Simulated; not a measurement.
# Te2Cd4Cl4O6C, PBE: a self-consistent calculation at fixed positions

Program: an electronic-structure code (development build), plane waves with its own PAW datasets. The cell is a crystal's, with a point defect. It was generated, and needn't be a real material.

## Input

Lengths are in Å, energies in eV and positions fractional. Keys for the starting density, mixing and convergence are left out.

```yaml
crystal:
  lattice:
    - [6.656891, 0.000829, 0.006305]
    - [0.867548, 6.768793, -0.006262]
    - [3.032084, 2.740388, 7.229293]
  atoms:
    - { symbol: Te, position: [0.227765, 0.232119, 0.760548] }
    - { symbol: Te, position: [0.76948, 0.76052, 0.241573] }
    - { symbol: Cd, position: [0.716027, 0.557627, 0.735245] }
    - { symbol: Cd, position: [0.287549, 0.441435, 0.266574] }
    - { symbol: Cd, position: [0.271992, 0.826593, 0.539016] }
    - { symbol: Cd, position: [0.731971, 0.172317, 0.461882] }
    - { symbol: Cl, position: [0.158256, 0.070645, 0.25055] }
    - { symbol: Cl, position: [0.848424, 0.920473, 0.752234] }
    - { symbol: Cl, position: [0.691423, 0.3098, 0.085084] }
    - { symbol: Cl, position: [0.313228, 0.699164, 0.914373] }
    - { symbol: O, position: [0.514189, 0.335882, 0.70206] }
    - { symbol: O, position: [0.487239, 0.663121, 0.295053] }
    - { symbol: O, position: [0.333403, 0.160502, 0.529988] }
    - { symbol: O, position: [0.669438, 0.833196, 0.469398] }
    - { symbol: O, position: [0.090295, 0.502494, 0.644722] }
    - { symbol: O, position: [0.915281, 0.491358, 0.352649] }
    - { symbol: C, position: [0.461911, 0.200036, 0.985213] }
kpoints:
  mp_grid: { grid: [3, 3, 3], shift: [0.5, 0.0, 0.5] }
magnetization:
  spin_polarized: false
scf:
  occupations: { method: fermi_dirac }
  lower_state_search: "off"
hamiltonian:
  pseudopotentials: { kind: paw }
  xc: pbe
basis:
  ecutwfc: 420
```

## Result

- Free energy: -54945.2291 eV per cell, -3232.0723 eV per atom (its zero depends on the PAW datasets)
- Energy extrapolated to zero smearing: -54945.1330 eV per cell
- Valence electrons: 180
- k-points at the start of the run: 14
- Spin: not polarised

Electrons near each atom are the smooth valence density's integral over a sphere (radii in Å: Te 1.40, Cd 1.40, Cl 1.28, O 0.95, C 1.06). The spheres may overlap, only waves up to 11 Å⁻¹ are summed, and the values aren't ionic charges.

| Atom | Electrons |
|---|---|
| Te 1 | 14.24 |
| Te 2 | 14.29 |
| Cd 3 | 18.50 |
| Cd 4 | 18.50 |
| Cd 5 | 18.49 |
| Cd 6 | 18.48 |
| Cl 7 | 6.18 |
| Cl 8 | 6.17 |
| Cl 9 | 6.17 |
| Cl 10 | 6.17 |
| O 11 | 5.62 |
| O 12 | 5.64 |
| O 13 | 5.61 |
| O 14 | 5.62 |
| O 15 | 5.58 |
| O 16 | 5.58 |
| C 17 | 3.10 |

Long-wave Fourier components of the smooth valence density, as its integral over the cell times exp(-iG·r), in electrons:

| h k l | d, Å | Re | Im |
|---|---|---|---|
| 0 0 1 | 7.229 | -44.7 | 0.41 |
| 0 1 0 | 6.332 | -18.0 | -2.88 |
| 1 0 0 | 6.195 | -17.2 | -0.87 |
| 0 1 1 | 5.910 | -5.63 | -2.21 |
| 1 0 1 | 5.799 | 3.03 | -0.49 |
| 1 1 1 | 5.014 | 13.4 | 2.17 |
| 1 -1 0 | 4.452 | 13.1 | -3.33 |
| 1 1 0 | 4.404 | -4.37 | 1.08 |
| 0 1 -1 | 4.099 | -16.2 | -3.29 |
| 1 0 -1 | 4.061 | 0.15 | -0.85 |
| 1 1 2 | 3.884 | 33.5 | 2.16 |
| 1 -1 1 | 3.791 | 46.5 | -3.46 |
| 1 -1 -1 | 3.791 | -5.52 | -2.94 |
| 0 1 2 | 3.764 | 44.1 | -2.49 |

This state isn't known to be the ground state.
